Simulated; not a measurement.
# SnI4, PBE: a self-consistent calculation at fixed positions

Program: an electronic-structure code (development build), plane waves with its own PAW datasets. The cell is strained, with displaced atoms. It was generated, and needn't be a real material.

## Input

Lengths are in Å, energies in eV and positions fractional. Keys for the starting density, mixing and convergence are left out.

```yaml
crystal:
  lattice:
    - [6.337697, -0.17631, -0.046659]
    - [-0.17631, 6.212555, 0.010599]
    - [-0.046659, 0.010599, 6.042029]
  atoms:
    - { symbol: Sn, position: [0.004523, 0.017571, 0.008249] }
    - { symbol: I, position: [0.242304, 0.228198, 0.255548] }
    - { symbol: I, position: [0.767107, 0.731739, 0.230323] }
    - { symbol: I, position: [0.248073, 0.746536, 0.754787] }
    - { symbol: I, position: [0.765215, 0.242242, 0.735109] }
kpoints:
  mp_grid: { grid: [3, 3, 3], shift: [0.0, 0.0, 0.0] }
magnetization:
  spin_polarized: false
scf:
  occupations: { method: fermi_dirac, width: 0.1271 }
  lower_state_search: "off"
hamiltonian:
  pseudopotentials: { kind: paw }
  xc: pbe
basis:
  ecutwfc: 420
```

## Result

- Free energy: -36076.9524 eV per cell, -7215.3905 eV per atom (its zero depends on the PAW datasets)
- Energy extrapolated to zero smearing: -36076.9500 eV per cell
- Valence electrons: 82
- k-points at the start of the run: 14
- Spin: not polarised

Electrons near each atom are the smooth valence density's integral over a sphere (radii in Å: Sn 1.40, I 1.40). The spheres may overlap, only waves up to 11 Å⁻¹ are summed, and the values aren't ionic charges.

| Atom | Electrons |
|---|---|
| Sn 1 | 12.36 |
| I 2 | 15.19 |
| I 3 | 15.10 |
| I 4 | 15.06 |
| I 5 | 15.09 |

Long-wave Fourier components of the smooth valence density, as its integral over the cell times exp(-iG·r), in electrons:

| h k l | d, Å | Re | Im |
|---|---|---|---|
| 1 0 0 | 6.330 | 15.9 | -0.48 |
| 0 1 0 | 6.205 | 12.6 | -1.10 |
| 0 0 1 | 6.042 | 12.2 | -0.48 |
| 1 -1 0 | 4.561 | 10.0 | -1.16 |
| 1 0 -1 | 4.403 | 10.2 | 1.32 |
| 1 0 1 | 4.338 | 10.0 | -1.02 |
| 0 1 1 | 4.335 | 9.52 | 1.97 |
| 0 1 -1 | 4.323 | 9.82 | 2.95 |
| 1 1 0 | 4.312 | 10.2 | -4.07 |
| 1 -1 -1 | 3.663 | 16.4 | 47.2 |
| 1 -1 1 | 3.618 | 5.70 | -46.3 |
| 1 1 -1 | 3.523 | 9.40 | -46.1 |
| 1 1 1 | 3.496 | 5.17 | 43.6 |
| 2 0 0 | 3.165 | -33.3 | 2.49 |

This state isn't known to be the ground state.
